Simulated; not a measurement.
# B2HfIr3, r2SCANh: a self-consistent calculation at fixed positions

Program: an electronic-structure code (development build), plane waves with its own PAW datasets. The cell is a known structure type with other elements put in, then strained and with its atoms displaced. It was generated, and needn't be a real material.

## Input

Lengths are in Å, energies in eV and positions fractional. Keys for the starting density, mixing and convergence are left out.

```yaml
crystal:
  lattice:
    - [2.559271, 4.583707, -0.099034]
    - [2.565805, -4.587483, 0.049799]
    - [0.047477, 0.049062, -3.012155]
  atoms:
    - { symbol: B, position: [0.302287, 0.637914, 0.043649], spin: 0.0 }
    - { symbol: B, position: [0.653073, 0.338985, 0.973888], spin: 0.0 }
    - { symbol: Hf, position: [0.018573, 0.016325, 0.040305], spin: 0.0 }
    - { symbol: Ir, position: [0.4915, 0.003007, 0.507039], spin: 1.0 }
    - { symbol: Ir, position: [0.016841, 0.501983, 0.475643], spin: -1.0 }
    - { symbol: Ir, position: [0.530555, 0.524308, 0.509666], spin: 1.0 }
kpoints:
  mp_grid: { grid: [2, 2, 4], shift: [0, 0, 0] }
magnetization:
  spin_polarized: true
scf:
  occupations: { method: fermi_dirac }
hamiltonian:
  pseudopotentials: { kind: paw }
  xc: r2scanh
basis:
  ecutwfc: 500
```

## Result

The hybrid ran on the mesh above. Its free energy and density were then corrected to a 4×4×6 mesh, by adding the change that an r2SCAN run showed between the two meshes.

- Free energy: -51888.1380 eV per cell, -8648.0230 eV per atom (its zero depends on the PAW datasets)
- Valence electrons: 83
- k-points at the start of the run: 12
- Spin: collinear
- Total spin moment of the cell: about -0.2 μB

Electrons near each atom are the smooth valence density's integral over a sphere (radii in Å: B 1.15, Hf 1.40, Ir 1.40). The spheres may overlap, only waves up to 11 Å⁻¹ are summed, and the values aren't ionic charges. The spin moments are the program's own, from other spheres that don't overlap.

| Atom | Electrons | Spin moment, μB |
|---|---|---|
| B 1 | 3.90 | 0.01 |
| B 2 | 3.57 | 0.01 |
| Hf 3 | 23.96 | -0.07 |
| Ir 4 | 16.72 | 0.13 |
| Ir 5 | 17.01 | -0.07 |
| Ir 6 | 16.78 | -0.16 |

Long-wave Fourier components of the smooth valence density, as its integral over the cell times exp(-iG·r), in electrons:

| h k l | d, Å | Re | Im |
|---|---|---|---|
| 1 -1 0 | 4.584 | 6.18 | -0.68 |
| 0 1 0 | 4.477 | 5.61 | -0.43 |
| 1 0 0 | 4.468 | 6.21 | -2.34 |
| 0 0 1 | 3.010 | -10.4 | -5.03 |
| 1 -2 0 | 2.627 | 9.19 | -1.12 |
| 2 -1 0 | 2.622 | 9.29 | 3.30 |
| 1 1 0 | 2.562 | 8.13 | -4.98 |
| 1 -1 1 | 2.555 | 22.6 | -2.46 |
| 1 0 1 | 2.542 | 20.9 | -8.10 |
| 0 1 1 | 2.505 | 21.2 | -5.31 |
| 0 1 -1 | 2.491 | 21.2 | -0.24 |
| 1 -1 -1 | 2.479 | 20.9 | 2.16 |
| 1 0 -1 | 2.454 | 22.3 | 3.75 |
| 2 -2 0 | 2.292 | 34.3 | -1.48 |

This state isn't known to be the ground state.
